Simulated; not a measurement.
# RbHgN3O6K2Au2S2, PBE: a self-consistent calculation at fixed positions

Program: an electronic-structure code (development build), plane waves with its own PAW datasets. The cell is a stack of two films. It was generated, and needn't be a real material.

## Input

Lengths are in Å, energies in eV and positions fractional. Keys for the starting density, mixing and convergence are left out.

```yaml
crystal:
  lattice:
    - [5.311372, 0.009794, -0.0042]
    - [-0.011183, -6.069198, 0.00405]
    - [-0.008618, -0.00728, 10.934425]
  atoms:
    - { symbol: Rb, position: [0.623725, 0.4127, 0.19385] }
    - { symbol: Hg, position: [0.087516, 0.894096, 0.428614] }
    - { symbol: "N", position: [0.094372, 0.397247, 0.423599] }
    - { symbol: "N", position: [0.584216, 0.940803, 0.425744] }
    - { symbol: "N", position: [0.131093, 0.891382, 0.177291] }
    - { symbol: O, position: [0.833677, 0.428498, 0.41979] }
    - { symbol: O, position: [0.353067, 0.403916, 0.440056] }
    - { symbol: O, position: [0.605257, 0.91767, 0.300047] }
    - { symbol: O, position: [0.586248, 0.906427, 0.055391] }
    - { symbol: O, position: [0.117351, 0.662474, 0.181423] }
    - { symbol: O, position: [0.067936, 0.203071, 0.19118] }
    - { symbol: K, position: [0.203884, 0.513055, 0.746993] }
    - { symbol: K, position: [0.522389, 0.998203, 0.636692] }
    - { symbol: Au, position: [0.726827, 0.762471, 0.910505] }
    - { symbol: Au, position: [0.767429, 0.282307, 0.910898] }
    - { symbol: S, position: [0.721932, 0.537127, 0.543] }
    - { symbol: S, position: [0.97626, 0.026935, 0.804048] }
kpoints:
  mp_grid: { grid: [4, 3, 2], shift: [0.0, 0.5, 0.0] }
magnetization:
  spin_polarized: false
scf:
  occupations: { method: fermi_dirac }
  lower_state_search: "off"
hamiltonian:
  pseudopotentials: { kind: paw }
  xc: pbe
basis:
  ecutwfc: 420
```

## Result

- Free energy: -52792.2029 eV per cell, -3105.4237 eV per atom (its zero depends on the PAW datasets)
- Energy extrapolated to zero smearing: -52791.9382 eV per cell
- Valence electrons: 148
- k-points at the start of the run: 14
- Spin: not polarised

Electrons near each atom are the smooth valence density's integral over a sphere (radii in Å: Rb 1.40, Hg 1.40, N 1.02, O 0.95, K 1.40, Au 1.40, S 1.32). The spheres may overlap, only waves up to 11 Å⁻¹ are summed, and the values aren't ionic charges.

| Atom | Electrons |
|---|---|
| Rb 1 | 7.48 |
| Hg 2 | 18.46 |
| N 3 | 5.17 |
| N 4 | 4.76 |
| N 5 | 4.58 |
| O 6 | 5.85 |
| O 7 | 5.58 |
| O 8 | 5.58 |
| O 9 | 5.40 |
| O 10 | 5.56 |
| O 11 | 5.26 |
| K 12 | 7.82 |
| K 13 | 7.92 |
| Au 14 | 17.89 |
| Au 15 | 17.81 |
| S 16 | 5.78 |
| S 17 | 5.44 |

Long-wave Fourier components of the smooth valence density, as its integral over the cell times exp(-iG·r), in electrons:

| h k l | d, Å | Re | Im |
|---|---|---|---|
| 0 0 1 | 10.934 | -1.35 | -7.29 |
| 0 1 0 | 6.069 | 8.84 | 9.71 |
| 0 0 2 | 5.467 | 13.1 | 34.9 |
| 1 0 0 | 5.311 | 10.0 | 24.3 |
| 0 1 1 | 5.309 | 0.40 | -7.00 |
| 0 1 -1 | 5.303 | -6.27 | 1.41 |
| 1 0 -1 | 4.780 | 9.85 | 35.3 |
| 1 0 1 | 4.775 | -21.0 | 22.4 |
| 0 1 2 | 4.065 | 1.60 | 6.32 |
| 0 1 -2 | 4.059 | 5.12 | 3.60 |
| 1 -1 0 | 4.004 | -5.27 | 0.00 |
| 1 1 0 | 3.990 | 2.10 | -1.75 |
| 1 0 -2 | 3.813 | 18.8 | 3.51 |
| 1 0 2 | 3.807 | -23.0 | 29.1 |

This state isn't known to be the ground state.
